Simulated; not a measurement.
# O4H2Cr2, LDA: a self-consistent calculation at fixed positions

Program: an electronic-structure code (development build), plane waves with its own PAW datasets. The cell matches entry 1534363 of the Crystallography Open Database, at 1.037 times its volume per atom.

## Input

Lengths are in Å, energies in eV and positions fractional. Keys for the starting density, mixing and convergence are left out.

```yaml
crystal:
  lattice:
    - [4.93226638, 0.0, 0.0]
    - [0.0, 4.38468663, 0.0]
    - [0.0, 0.0, 2.99903659]
  atoms:
    - { symbol: O, position: [0.616, 0.991, 0.0] }
    - { symbol: O, position: [0.116, 0.009, 0.5] }
    - { symbol: H, position: [0.492, 0.178, 0.0] }
    - { symbol: H, position: [0.992, 0.822, 0.5] }
    - { symbol: Cr, position: [0.0, 0.25, 0.0], spin: 3, spin_axis: [0.44721, 0.0, 0.89443] }
    - { symbol: Cr, position: [0.5, 0.75, 0.5], spin: 3, spin_axis: [0.44721, 0.0, -0.89443] }
    - { symbol: O, position: [0.306, 0.486, 0.0] }
    - { symbol: O, position: [0.806, 0.514, 0.5] }
kpoints:
  mp_grid: { grid: [4, 4, 6], shift: [0.5, 0.0, 0.0] }
magnetization:
  noncollinear: true
  spin_orbit: false
scf:
  occupations: { method: fermi_dirac }
hamiltonian:
  pseudopotentials: { kind: paw }
  xc: lda
basis:
  ecutwfc: 420
```

## Result

- Free energy: -8900.1419 eV per cell, -1112.5177 eV per atom (its zero depends on the PAW datasets)
- Energy extrapolated to zero smearing: -8900.1400 eV per cell
- Valence electrons: 54
- k-points at the start of the run: 24
- Spin: spinor wavefunctions
- Total spin moment of the cell: about (0.0, 0.0, 0.0) μB

Electrons near each atom are the smooth valence density's integral over a sphere (radii in Å: O 0.95, H 0.66, Cr 1.40). The spheres may overlap, only waves up to 11 Å⁻¹ are summed, and the values aren't ionic charges. The spin moments are the program's own, under a smooth weight round each atom that overlaps its neighbours', so an atom can show some of a neighbour's spin and they needn't add up to the total.

| Atom | Electrons | Spin moment (x, y, z), μB |
|---|---|---|
| O 1 | 5.88 | 0.00, 0.00, -0.26 |
| O 2 | 5.88 | 0.00, 0.00, 0.26 |
| H 3 | 0.93 | 0.00, 0.00, -0.02 |
| H 4 | 0.93 | 0.00, 0.00, 0.02 |
| Cr 5 | 14.16 | 0.00, 0.00, 2.38 |
| Cr 6 | 14.16 | 0.00, 0.00, -2.38 |
| O 7 | 5.68 | 0.00, 0.00, 0.09 |
| O 8 | 5.68 | 0.00, 0.00, -0.09 |

Long-wave Fourier components of the smooth valence density, as the integral over the cell of the density times exp(-iG·r), in electrons:

| h k l | d, Å | Re | Im |
|---|---|---|---|
| 0 1 0 | 4.385 | 0.50 | 0.00 |
| 1 1 0 | 3.277 | -1.18 | -18.7 |
| 1 -1 0 | 3.277 | 1.18 | 18.7 |
| 1 0 1 | 2.562 | 7.17 | -2.23 |
| 1 0 -1 | 2.562 | 7.17 | -2.23 |
| 0 1 1 | 2.475 | 0.00 | -17.2 |
| 0 1 -1 | 2.475 | 0.00 | -17.2 |
| 2 0 0 | 2.466 | 12.0 | -2.64 |
| 1 1 1 | 2.212 | -3.12 | 10.9 |
| 1 1 -1 | 2.212 | -3.12 | 10.9 |
| 1 -1 1 | 2.212 | -3.12 | 10.9 |
| 1 -1 -1 | 2.212 | -3.12 | 10.9 |
| 0 2 0 | 2.192 | -1.60 | 0.00 |
| 2 1 0 | 2.150 | 6.12 | -10.8 |

This state isn't known to be the ground state.
